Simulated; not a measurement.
# CeBe3, PBE: a self-consistent calculation at fixed positions

Program: an electronic-structure code (development build), plane waves with its own PAW datasets. The cell is a known structure type with other elements put in, then strained and with its atoms displaced. It was generated, and needn't be a real material.

## Input

Lengths are in Å, energies in eV and positions fractional. Keys for the starting density, mixing and convergence are left out.

```yaml
crystal:
  lattice:
    - [3.797061, -0.000204, 4.7e-05]
    - [-0.000204, 3.7966, -0.000209]
    - [4.7e-05, -0.000209, 3.796532]
  atoms:
    - { symbol: Ce, position: [0.013507, 0.977522, 0.975917] }
    - { symbol: Be, position: [0.016324, 0.573898, 0.481775] }
    - { symbol: Be, position: [0.50787, 0.005129, 0.468699] }
    - { symbol: Be, position: [0.553336, 0.520039, 0.096477] }
kpoints:
  mp_grid: { grid: [5, 5, 5], shift: [0.5, 0.5, 0.5] }
magnetization:
  spin_polarized: false
scf:
  occupations: { method: fermi_dirac }
  lower_state_search: "off"
hamiltonian:
  pseudopotentials: { kind: paw }
  xc: pbe
basis:
  ecutwfc: 420
```

## Result

- Free energy: -6850.5329 eV per cell, -1712.6332 eV per atom (its zero depends on the PAW datasets)
- Energy extrapolated to zero smearing: -6850.4536 eV per cell
- Valence electrons: 18
- k-points at the start of the run: 63
- Spin: not polarised

Electrons near each atom are the smooth valence density's integral over a sphere (radii in Å: Ce 1.40, Be 1.31). The spheres may overlap, only waves up to 11 Å⁻¹ are summed, and the values aren't ionic charges.

| Atom | Electrons |
|---|---|
| Ce 1 | 9.73 |
| Be 2 | 2.03 |
| Be 3 | 1.92 |
| Be 4 | 1.96 |

Long-wave Fourier components of the smooth valence density, as its integral over the cell times exp(-iG·r), in electrons:

| h k l | d, Å | Re | Im |
|---|---|---|---|
| 1 0 0 | 3.797 | 5.51 | -0.25 |
| 0 1 0 | 3.797 | 5.53 | 1.51 |
| 0 0 1 | 3.796 | 5.26 | 0.03 |
| 1 -1 0 | 2.685 | 3.18 | -1.10 |
| 1 0 1 | 2.685 | 3.39 | 0.63 |
| 0 1 -1 | 2.685 | 3.19 | -0.37 |
| 1 0 -1 | 2.685 | 3.10 | -0.93 |
| 1 1 0 | 2.685 | 3.27 | 0.26 |
| 0 1 1 | 2.684 | 3.18 | 1.04 |
| 1 -1 1 | 2.192 | 2.27 | -0.06 |
| 1 1 -1 | 2.192 | 2.27 | -0.40 |
| 1 -1 -1 | 2.192 | 2.18 | -0.74 |
| 1 1 1 | 2.192 | 2.20 | 0.33 |
| 2 0 0 | 1.899 | 1.02 | -0.15 |

This state isn't known to be the ground state.
